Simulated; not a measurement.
# Sm4Pd4, PBE: a self-consistent calculation at fixed positions

Program: an electronic-structure code (development build), plane waves with its own PAW datasets. The cell is disordered. It was generated, and needn't be a real material.

## Input

Lengths are in Å, energies in eV and positions fractional. Keys for the starting density, mixing and convergence are left out.

```yaml
crystal:
  lattice:
    - [5.361239, -0.048663, -0.576782]
    - [0.480676, 6.086333, 0.634852]
    - [0.556635, -0.154229, 5.203124]
  atoms:
    - { symbol: Sm, position: [0.690065, 0.042511, 0.71055] }
    - { symbol: Sm, position: [0.025608, 0.274224, 0.065273] }
    - { symbol: Sm, position: [0.024706, 0.799184, 0.326318] }
    - { symbol: Sm, position: [0.555282, 0.57546, 0.902374] }
    - { symbol: Pd, position: [0.522449, 0.176501, 0.177785] }
    - { symbol: Pd, position: [0.191863, 0.913551, 0.805637] }
    - { symbol: Pd, position: [0.52256, 0.79468, 0.340648] }
    - { symbol: Pd, position: [0.741602, 0.442893, 0.446686] }
kpoints:
  mp_grid: { grid: [4, 3, 4], shift: [0.5, 0.5, 0.0] }
magnetization:
  spin_polarized: false
scf:
  occupations: { method: fermi_dirac }
  lower_state_search: "off"
hamiltonian:
  pseudopotentials: { kind: paw }
  xc: pbe
basis:
  ecutwfc: 420
```

## Result

- Free energy: -60853.5673 eV per cell, -7606.6959 eV per atom (its zero depends on the PAW datasets)
- Energy extrapolated to zero smearing: -60852.2091 eV per cell
- Valence electrons: 136
- k-points at the start of the run: 24
- Spin: not polarised

Electrons near each atom are the smooth valence density's integral over a sphere (radii in Å: Sm 1.40, Pd 1.40). The spheres may overlap, only waves up to 11 Å⁻¹ are summed, and the values aren't ionic charges.

| Atom | Electrons |
|---|---|
| Sm 1 | 14.03 |
| Sm 2 | 13.95 |
| Sm 3 | 13.96 |
| Sm 4 | 13.97 |
| Pd 5 | 17.60 |
| Pd 6 | 17.43 |
| Pd 7 | 17.71 |
| Pd 8 | 17.61 |

Long-wave Fourier components of the smooth valence density, as its integral over the cell times exp(-iG·r), in electrons:

| h k l | d, Å | Re | Im |
|---|---|---|---|
| 0 1 0 | 6.107 | 13.4 | 5.82 |
| 1 0 0 | 5.383 | -17.6 | 17.7 |
| 0 0 1 | 5.217 | 2.10 | -14.1 |
| 1 1 0 | 4.160 | 14.6 | -19.0 |
| 0 1 1 | 4.138 | -0.01 | -6.61 |
| 1 -1 0 | 3.927 | -10.4 | -14.4 |
| 0 1 -1 | 3.815 | 7.04 | -23.9 |
| 1 0 -1 | 3.756 | -4.80 | -22.9 |
| 1 0 1 | 3.737 | 7.25 | -12.0 |
| 1 1 1 | 3.338 | 4.06 | 15.0 |
| 1 -1 -1 | 3.226 | 12.4 | 2.25 |
| 1 1 -1 | 3.173 | -2.56 | -15.5 |
| 1 -1 1 | 3.056 | 5.06 | 12.5 |
| 0 2 0 | 3.054 | -5.66 | 11.2 |

This state isn't known to be the ground state.
